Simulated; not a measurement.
# Sb2Sc3S8Tl, a composed functional: a self-consistent calculation at fixed positions

Program: an electronic-structure code (development build), plane waves with its own PAW datasets. The cell is a slab in vacuum. It was generated, and needn't be a real material.

## Input

Lengths are in Å, energies in eV and positions fractional. Keys for the starting density, mixing and convergence are left out.

```yaml
crystal:
  lattice:
    - [7.99916, 0.0, 0.0]
    - [0.207954, 6.30996, 0.0]
    - [0.0, 0.0, 22.82732865]
  atoms:
    - { symbol: Sb, position: [0.212158, 0.407875, 0.62222147] }
    - { symbol: Sb, position: [0.199627, 0.571948, 0.42257713] }
    - { symbol: Sc, position: [0.225183, 0.002574, 0.52950991] }
    - { symbol: Sc, position: [0.4663, 0.966768, 0.37239196] }
    - { symbol: Sc, position: [0.978393, 0.986522, 0.3723607] }
    - { symbol: S, position: [0.190717, 0.820944, 0.625397] }
    - { symbol: S, position: [0.245494, 0.240188, 0.42601298] }
    - { symbol: S, position: [0.428811, 0.25616, 0.5728227] }
    - { symbol: S, position: [0.970911, 0.228583, 0.57733655] }
    - { symbol: S, position: [0.737075, 0.246203, 0.42796778] }
    - { symbol: S, position: [0.700883, 0.789191, 0.6276393] }
    - { symbol: S, position: [0.423884, 0.800011, 0.4747742] }
    - { symbol: S, position: [0.952843, 0.75221, 0.47068924] }
    - { symbol: Tl, position: [0.72421, 0.498511, 0.5150909] }
kpoints:
  mp_grid: { grid: [3, 3, 1], shift: [0.5, 0.0, 0.0] }
magnetization:
  spin_polarized: false
scf:
  occupations: { method: fermi_dirac }
  lower_state_search: "off"
hamiltonian:
  pseudopotentials: { kind: paw }
  xc: { exchange: { pbe: 0.78, b88: 0.22 }, correlation: vwn5 }
efield:
  axis: 3
  dipole_correction: true
  amplitude: 0.103
basis:
  ecutwfc: 420
```

## Result

- Free energy: -38484.5116 eV per cell, -2748.8937 eV per atom (its zero depends on the PAW datasets)
- Energy extrapolated to zero smearing: -38484.2258 eV per cell
- Valence electrons: 124
- k-points at the start of the run: 5
- Spin: not polarised

Electrons near each atom are the smooth valence density's integral over a sphere (radii in Å: Sb 1.40, Sc 1.40, S 1.32, Tl 1.40). The spheres may overlap, only waves up to 11 Å⁻¹ are summed, and the values aren't ionic charges.

| Atom | Electrons |
|---|---|
| Sb 1 | 13.11 |
| Sb 2 | 13.34 |
| Sc 3 | 9.63 |
| Sc 4 | 9.31 |
| Sc 5 | 9.28 |
| S 6 | 5.19 |
| S 7 | 5.62 |
| S 8 | 5.43 |
| S 9 | 5.24 |
| S 10 | 5.21 |
| S 11 | 4.83 |
| S 12 | 5.40 |
| S 13 | 5.31 |
| Tl 14 | 11.21 |

Long-wave Fourier components of the smooth valence density, as its integral over the cell times exp(-iG·r), in electrons:

| h k l | d, Å | Re | Im |
|---|---|---|---|
| 0 0 1 | 22.827 | -103 | -2.31 |
| 0 0 2 | 11.414 | 53.7 | 4.41 |
| 1 0 0 | 7.995 | 8.04 | -27.0 |
| 0 0 3 | 7.609 | -2.64 | -6.06 |
| 1 0 1 | 7.545 | -2.82 | 22.0 |
| 1 0 -1 | 7.545 | -9.84 | 20.5 |
| 1 0 2 | 6.548 | -1.50 | -7.42 |
| 1 0 -2 | 6.548 | 5.72 | -6.55 |
| 0 1 0 | 6.310 | 0.38 | 0.21 |
| 0 1 1 | 6.082 | 6.53 | -11.9 |
| 0 1 -1 | 6.082 | -2.36 | 12.3 |
| 0 0 4 | 5.707 | -26.4 | 6.43 |
| 0 1 2 | 5.522 | -15.2 | 14.1 |
| 0 1 -2 | 5.522 | 0.97 | -14.9 |

This state isn't known to be the ground state.
